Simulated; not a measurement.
# CrSe2K, PBE with spin-orbit coupling: a self-consistent calculation at fixed positions

Program: an electronic-structure code (development build), plane waves with its own PAW datasets. The cell is a known structure type with other elements put in, at an estimated volume. It was generated, and needn't be a real material.

## Input

Lengths are in Å, energies in eV and positions fractional. Keys for the starting density, mixing and convergence are left out.

```yaml
crystal:
  lattice:
    - [2.011221, 3.483532, 0.0]
    - [-2.011221, 3.483532, 0.0]
    - [0.0, 0.0, 7.006683]
  atoms:
    - { symbol: Cr, position: [0.0, 0.0, 0.0] }
    - { symbol: Se, position: [0.3333, 0.3334, 0.2247] }
    - { symbol: Se, position: [0.6667, 0.6666, 0.7753] }
    - { symbol: K, position: [0.0, 0.0, 0.5] }
kpoints:
  mp_grid: { grid: [5, 5, 3], shift: [0.0, 0.0, 0.5] }
magnetization:
  noncollinear: true
  spin_orbit: true
scf:
  occupations: { method: fermi_dirac }
hamiltonian:
  pseudopotentials: { kind: paw_fr }
  xc: pbe
basis:
  ecutwfc: 420
```

## Result

- Free energy: -15854.6644 eV per cell, -3963.6661 eV per atom (its zero depends on the PAW datasets)
- Energy extrapolated to zero smearing: -15854.5236 eV per cell
- Valence electrons: 55
- k-points at the start of the run: 24
- Spin: spinor wavefunctions, with every site's spin moment under 0.01 μB

Electrons near each atom are the smooth valence density's integral over a sphere (radii in Å: Cr 1.40, Se 1.40, K 1.40). The spheres may overlap, only waves up to 11 Å⁻¹ are summed, and the values aren't ionic charges.

| Atom | Electrons |
|---|---|
| Cr 1 | 12.73 |
| Se 2 | 14.94 |
| Se 3 | 14.94 |
| K 4 | 7.95 |

Long-wave Fourier components of the smooth valence density, as the integral over the cell of the density times exp(-iG·r), in electrons:

| h k l | d, Å | Re | Im |
|---|---|---|---|
| 0 0 1 | 7.007 | 9.64 | 0.00 |
| 0 0 2 | 3.503 | -6.88 | 0.00 |
| 0 1 0 | 3.483 | 3.97 | 0.00 |
| 1 1 0 | 3.483 | 3.98 | 0.00 |
| 1 0 0 | 3.483 | 3.98 | 0.00 |
| 0 1 1 | 3.119 | -16.6 | 0.00 |
| 0 1 -1 | 3.119 | 21.6 | 0.00 |
| 1 1 1 | 3.119 | 21.6 | 0.00 |
| 1 1 -1 | 3.119 | -16.6 | 0.00 |
| 1 0 1 | 3.119 | -16.6 | 0.00 |
| 1 0 -1 | 3.119 | 21.6 | 0.00 |
| 0 1 2 | 2.470 | 16.1 | 0.00 |
| 0 1 -2 | 2.470 | 26.1 | 0.00 |
| 1 1 2 | 2.470 | 26.1 | 0.00 |

A later search on this cell and these settings reached a state 433 meV per atom lower, so the state above isn't the ground state.
